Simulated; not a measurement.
# TiCoSn, r2SCAN: a self-consistent calculation at fixed positions

Program: an electronic-structure code (development build), plane waves with its own PAW datasets. The cell matches entry 1540334 of the Crystallography Open Database, at 0.965 times its volume per atom.

## Input

Lengths are in Å, energies in eV and positions fractional. Keys for the starting density, mixing and convergence are left out.

```yaml
crystal:
  lattice:
    - [0.0, 2.96866, 2.96866]
    - [2.96866, 0.0, 2.96866]
    - [2.96866, 2.96866, 0.0]
  atoms:
    - { symbol: Ti, position: [0.25, 0.25, 0.25] }
    - { symbol: Co, position: [0.0, 0.0, 0.0] }
    - { symbol: Sn, position: [0.5, 0.5, 0.5] }
kpoints:
  mp_grid: { grid: [5, 5, 5], shift: [0.0, 0.0, 0.0] }
magnetization:
  spin_polarized: false
scf:
  occupations: { method: fermi_dirac }
  lower_state_search: "off"
hamiltonian:
  pseudopotentials: { kind: paw }
  xc: r2scan
basis:
  ecutwfc: 500
```

## Result

- Free energy: -13673.2248 eV per cell, -4557.7416 eV per atom (its zero depends on the PAW datasets)
- Energy extrapolated to zero smearing: -13673.1815 eV per cell
- Valence electrons: 43
- k-points at the start of the run: 10
- Spin: not polarised

Electrons near each atom are the smooth valence density's integral over a sphere (radii in Å: Ti 1.40, Co 1.39, Sn 1.40). The spheres may overlap, only waves up to 11 Å⁻¹ are summed, and the values aren't ionic charges.

| Atom | Electrons |
|---|---|
| Ti 1 | 11.29 |
| Co 2 | 16.71 |
| Sn 3 | 12.60 |

Long-wave Fourier components of the smooth valence density, as its integral over the cell times exp(-iG·r), in electrons:

| h k l | d, Å | Re | Im |
|---|---|---|---|
| 0 0 1 | 3.428 | 4.35 | -8.01 |
| 0 1 0 | 3.428 | 4.35 | -8.01 |
| 1 0 0 | 3.428 | 4.35 | -8.01 |
| 1 1 1 | 3.428 | 4.35 | 8.01 |
| 0 1 1 | 2.969 | 13.4 | 0.00 |
| 1 0 1 | 2.969 | 13.4 | 0.00 |
| 1 1 0 | 2.969 | 13.4 | 0.00 |
| 0 1 -1 | 2.099 | 20.6 | 0.00 |
| 1 0 -1 | 2.099 | 20.6 | 0.00 |
| 1 1 2 | 2.099 | 20.6 | 0.00 |
| 1 2 1 | 2.099 | 20.6 | 0.00 |
| 1 -1 0 | 2.099 | 20.6 | 0.00 |
| 2 1 1 | 2.099 | 20.6 | 0.00 |
| 0 1 2 | 1.790 | 4.19 | 4.07 |

This state isn't known to be the ground state.
